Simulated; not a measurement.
# YbP2Ni2, a composed functional: a self-consistent calculation at fixed positions

Program: an electronic-structure code (development build), plane waves with its own PAW datasets. The cell is strained, with displaced atoms. It was generated, and needn't be a real material.

## Input

Lengths are in Å, energies in eV and positions fractional. Keys for the starting density, mixing and convergence are left out.

```yaml
crystal:
  lattice:
    - [-0.013194, 3.692431, 0.001752]
    - [3.729438, -0.013194, -0.015923]
    - [1.87749, 1.837487, -4.54382]
  atoms:
    - { symbol: Yb, position: [0.996746, 0.995922, 0.997232] }
    - { symbol: P, position: [0.3751, 0.402518, 0.234752] }
    - { symbol: P, position: [0.630412, 0.60461, 0.738195] }
    - { symbol: Ni, position: [0.774067, 0.235759, 0.504844] }
    - { symbol: Ni, position: [0.236087, 0.715813, 0.49118] }
kpoints:
  mp_grid: { grid: [3, 3, 3], shift: [0, 0, 0] }
magnetization:
  spin_polarized: false
scf:
  occupations: { method: gaussian, width: 0.0104 }
hamiltonian:
  pseudopotentials: { kind: paw }
  xc: { preset: r2scan0, exx: 0.135 }
basis:
  ecutwfc: 500
```

## Result

The hybrid ran on the mesh above. Its free energy and density were then corrected to a 5×5×4 mesh, by adding the change that an r2SCAN run showed between the two meshes.

- Free energy: -27012.3559 eV per cell, -5402.4712 eV per atom (its zero depends on the PAW datasets)
- Valence electrons: 70
- k-points at the start of the run: 14
- Spin: not polarised

Electrons near each atom are the smooth valence density's integral over a sphere (radii in Å: Yb 1.40, P 1.39, Ni 1.38). The spheres may overlap, only waves up to 11 Å⁻¹ are summed, and the values aren't ionic charges.

| Atom | Electrons |
|---|---|
| Yb 1 | 22.32 |
| P 2 | 5.55 |
| P 3 | 5.59 |
| Ni 4 | 18.66 |
| Ni 5 | 18.71 |

Long-wave Fourier components of the smooth valence density, as its integral over the cell times exp(-iG·r), in electrons:

| h k l | d, Å | Re | Im |
|---|---|---|---|
| 0 0 1 | 4.537 | -11.6 | -0.04 |
| 0 1 1 | 3.460 | 18.1 | 1.10 |
| 0 1 0 | 3.439 | 12.3 | 0.26 |
| 1 0 0 | 3.421 | 18.1 | 0.31 |
| 1 0 1 | 3.419 | 9.72 | 0.54 |
| 1 -1 0 | 2.633 | -7.49 | 4.65 |
| 1 1 1 | 2.615 | -7.15 | -2.24 |
| 0 1 2 | 2.359 | 11.8 | 0.42 |
| 1 0 -1 | 2.341 | 13.2 | 0.00 |
| 0 1 -1 | 2.339 | 15.3 | 0.07 |
| 1 0 2 | 2.339 | 19.8 | 0.91 |
| 1 -1 -1 | 2.284 | 36.2 | -4.87 |
| 1 -1 1 | 2.271 | 36.5 | -3.78 |
| 1 1 2 | 2.271 | 35.4 | 4.32 |

This state isn't known to be the ground state.
